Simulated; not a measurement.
# Ni8B2Nd2, a composed functional: a self-consistent calculation at fixed positions

Program: an electronic-structure code (development build), plane waves with its own PAW datasets. The cell matches entry 1511256 of the Crystallography Open Database, at 0.974 times its volume per atom.

## Input

Lengths are in Å, energies in eV and positions fractional. Keys for the starting density, mixing and convergence are left out.

```yaml
crystal:
  lattice:
    - [4.999025, 0.0, 0.0]
    - [-2.499513, 4.329287, 0.0]
    - [0.0, 0.0, 6.880475]
  atoms:
    - { symbol: Ni, position: [0.3333, 0.6667, 0.0] }
    - { symbol: Ni, position: [0.6666, 0.3333, 0.0] }
    - { symbol: B, position: [0.3333, 0.6667, 0.5] }
    - { symbol: B, position: [0.6666, 0.3333, 0.5] }
    - { symbol: Nd, position: [0.0, 0.0, 0.5] }
    - { symbol: Nd, position: [0.0, 0.0, 0.0] }
    - { symbol: Ni, position: [0.5, 0.0, 0.28] }
    - { symbol: Ni, position: [0.5, 0.5, 0.28] }
    - { symbol: Ni, position: [0.0, 0.5, 0.28] }
    - { symbol: Ni, position: [0.0, 0.5, 0.72] }
    - { symbol: Ni, position: [0.5, 0.5, 0.72] }
    - { symbol: Ni, position: [0.5, 0.0, 0.72] }
kpoints:
  mp_grid: { grid: [4, 4, 3], shift: [0.0, 0.0, 0.0] }
magnetization:
  spin_polarized: false
scf:
  occupations: { method: fermi_dirac }
hamiltonian:
  pseudopotentials: { kind: paw }
  xc: { exchange: r2scan, correlation: pbe }
basis:
  ecutwfc: 500
```

## Result

- Free energy: -61758.0273 eV per cell, -5146.5023 eV per atom (its zero depends on the PAW datasets)
- Energy extrapolated to zero smearing: -61757.6748 eV per cell
- Valence electrons: 178
- k-points at the start of the run: 26 (the crystal's symmetry wasn't imposed)
- Spin: not polarised

Electrons near each atom are the smooth valence density's integral over a sphere (radii in Å: Ni 1.38, B 1.15, Nd 1.40). The spheres may overlap, only waves up to 11 Å⁻¹ are summed, and the values aren't ionic charges.

| Atom | Electrons |
|---|---|
| Ni 1 | 17.93 |
| Ni 2 | 17.93 |
| B 3 | 3.01 |
| B 4 | 3.01 |
| Nd 5 | 11.56 |
| Nd 6 | 11.61 |
| Ni 7 | 18.12 |
| Ni 8 | 18.12 |
| Ni 9 | 18.12 |
| Ni 10 | 18.12 |
| Ni 11 | 18.12 |
| Ni 12 | 18.12 |

Long-wave Fourier components of the smooth valence density, as its integral over the cell times exp(-iG·r), in electrons:

| h k l | d, Å | Re | Im |
|---|---|---|---|
| 0 0 1 | 6.880 | 9.71 | 0.00 |
| 0 1 0 | 4.329 | -30.2 | 0.00 |
| 1 -1 0 | 4.329 | -30.2 | -0.01 |
| 1 0 0 | 4.329 | -30.2 | -0.01 |
| 0 1 1 | 3.664 | -7.50 | 0.00 |
| 0 1 -1 | 3.664 | -7.50 | 0.00 |
| 1 -1 1 | 3.664 | -7.50 | 0.00 |
| 1 -1 -1 | 3.664 | -7.50 | 0.00 |
| 1 0 1 | 3.664 | -7.50 | 0.00 |
| 1 0 -1 | 3.664 | -7.50 | 0.00 |
| 0 0 2 | 3.440 | -33.0 | 0.00 |
| 0 1 2 | 2.693 | 21.2 | 0.00 |
| 0 1 -2 | 2.693 | 21.2 | 0.00 |
| 1 -1 2 | 2.693 | 21.1 | 0.00 |

This state isn't known to be the ground state.
